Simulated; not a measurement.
# Ni3La, a composed functional: a self-consistent calculation at fixed positions

Program: an electronic-structure code (development build), plane waves with its own PAW datasets. The cell is a known structure type with other elements put in, at an estimated volume. It was generated, and needn't be a real material.

## Input

Lengths are in Å, energies in eV and positions fractional. Keys for the starting density, mixing and convergence are left out.

```yaml
crystal:
  lattice:
    - [4.029213, 0.0, 0.0]
    - [0.0, 4.029213, 0.0]
    - [0.0, 0.0, 4.029213]
  atoms:
    - { symbol: Ni, position: [0.0, 0.5, 0.5], spin: 2.0 }
    - { symbol: Ni, position: [0.5, 0.0, 0.5], spin: 2.0 }
    - { symbol: Ni, position: [0.5, 0.5, 0.0], spin: 2.0 }
    - { symbol: La, position: [0.0, 0.0, 0.0] }
kpoints:
  mp_grid: { grid: [3, 3, 3], shift: [0, 0, 0] }
magnetization:
  spin_polarized: true
scf:
  occupations: { method: fermi_dirac, width: 0.0658 }
hamiltonian:
  pseudopotentials: { kind: paw }
  xc:
    exchange: pbe
    correlation: pbe
    exx: [{ coeff: 0.154, omega: 0.508 }, { coeff: 0.056 }]
basis:
  ecutwfc: 420
```

## Result

The hybrid ran on the mesh above. Its free energy and density were then corrected to a 5×5×5 mesh, by adding the change that a PBE run showed between the two meshes.

- Free energy: -23768.2135 eV per cell, -5942.0534 eV per atom (its zero depends on the PAW datasets)
- Valence electrons: 65
- k-points at the start of the run: 4
- Spin: collinear
- Total spin moment of the cell: about 0.2 μB

Electrons near each atom are the smooth valence density's integral over a sphere (radii in Å: Ni 1.38, La 1.40). The spheres may overlap, only waves up to 11 Å⁻¹ are summed, and the values aren't ionic charges. The spin moments are the program's own, from other spheres that don't overlap.

| Atom | Electrons | Spin moment, μB |
|---|---|---|
| Ni 1 | 17.42 | 0.17 |
| Ni 2 | 17.42 | 0.17 |
| Ni 3 | 17.42 | 0.17 |
| La 4 | 8.37 | -0.05 |

Long-wave Fourier components of the smooth valence density, as the integral over the cell of the density times exp(-iG·r), in electrons:

| h k l | d, Å | Re | Im |
|---|---|---|---|
| 0 0 1 | 4.029 | -9.29 | 0.00 |
| 0 1 0 | 4.029 | -9.29 | 0.00 |
| 1 0 0 | 4.029 | -9.29 | 0.00 |
| 0 1 1 | 2.849 | -9.65 | 0.00 |
| 0 1 -1 | 2.849 | -9.65 | 0.00 |
| 1 0 1 | 2.849 | -9.65 | 0.00 |
| 1 0 -1 | 2.849 | -9.65 | 0.00 |
| 1 1 0 | 2.849 | -9.65 | 0.00 |
| 1 -1 0 | 2.849 | -9.65 | 0.00 |
| 1 1 1 | 2.326 | 37.6 | 0.00 |
| 1 1 -1 | 2.326 | 37.6 | 0.00 |
| 1 -1 1 | 2.326 | 37.6 | 0.00 |
| 1 -1 -1 | 2.326 | 37.6 | 0.00 |
| 0 0 2 | 2.015 | 33.2 | 0.00 |

This state isn't known to be the ground state. The atoms' spin moments are those before the correction to the finer mesh.
